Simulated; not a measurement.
# Cu2Se2, r2SCAN with spin-orbit coupling: a self-consistent calculation at fixed positions

Program: an electronic-structure code (development build), plane waves with its own PAW datasets. The cell is a known structure type with other elements put in, at an estimated volume. It was generated, and needn't be a real material.

## Input

Lengths are in Å, energies in eV and positions fractional. Keys for the starting density, mixing and convergence are left out.

```yaml
crystal:
  lattice:
    - [1.979499, 3.42859, 0.0]
    - [-1.979499, 3.42859, 0.0]
    - [0.0, 0.0, 6.455589]
  atoms:
    - { symbol: Cu, position: [0.33333, 0.33334, 0.0], spin: 1, spin_axis: [0.0, 0.0, 1.0] }
    - { symbol: Cu, position: [0.66666, 0.66667, 0.5], spin: 1, spin_axis: [0.0, 0.0, 1.0] }
    - { symbol: Se, position: [0.33333, 0.33334, 0.37679] }
    - { symbol: Se, position: [0.66666, 0.66667, 0.87679] }
kpoints:
  mp_grid: { grid: [5, 5, 3], shift: [0.0, 0.0, 0.5] }
magnetization:
  noncollinear: true
  spin_orbit: true
scf:
  occupations: { method: fermi_dirac }
hamiltonian:
  pseudopotentials: { kind: paw_fr }
  xc: r2scan
basis:
  ecutwfc: 500
```

## Result

- Free energy: -24209.4177 eV per cell, -6052.3544 eV per atom (its zero depends on the PAW datasets)
- Energy extrapolated to zero smearing: -24209.3644 eV per cell
- Valence electrons: 70
- k-points at the start of the run: 10
- Spin: spinor wavefunctions, with every site's spin moment under 0.01 μB

Electrons near each atom are the smooth valence density's integral over a sphere (radii in Å: Cu 1.40, Se 1.40). The spheres may overlap, only waves up to 11 Å⁻¹ are summed, and the values aren't ionic charges.

| Atom | Electrons |
|---|---|
| Cu 1 | 18.49 |
| Cu 2 | 18.49 |
| Se 3 | 15.04 |
| Se 4 | 15.04 |

Long-wave Fourier components of the smooth valence density, as its integral over the cell times exp(-iG·r), in electrons:

| h k l | d, Å | Re | Im |
|---|---|---|---|
| 0 1 0 | 3.429 | -27.1 | 0.00 |
| 1 1 0 | 3.429 | -27.1 | 0.00 |
| 1 0 0 | 3.429 | -27.1 | 0.00 |
| 0 0 2 | 3.228 | 30.5 | 22.7 |
| 1 1 1 | 3.028 | 13.2 | 11.7 |
| 1 1 -1 | 3.028 | -13.2 | 11.7 |
| 0 1 1 | 3.028 | -13.2 | -11.7 |
| 0 1 -1 | 3.028 | 13.2 | -11.7 |
| 1 0 1 | 3.028 | -13.2 | -11.7 |
| 1 0 -1 | 3.028 | 13.2 | -11.7 |
| 0 1 2 | 2.350 | -13.0 | -9.02 |
| 0 1 -2 | 2.350 | -13.0 | 9.02 |
| 1 1 2 | 2.350 | -13.0 | -9.02 |
| 1 1 -2 | 2.350 | -13.0 | 9.02 |

This state isn't known to be the ground state.
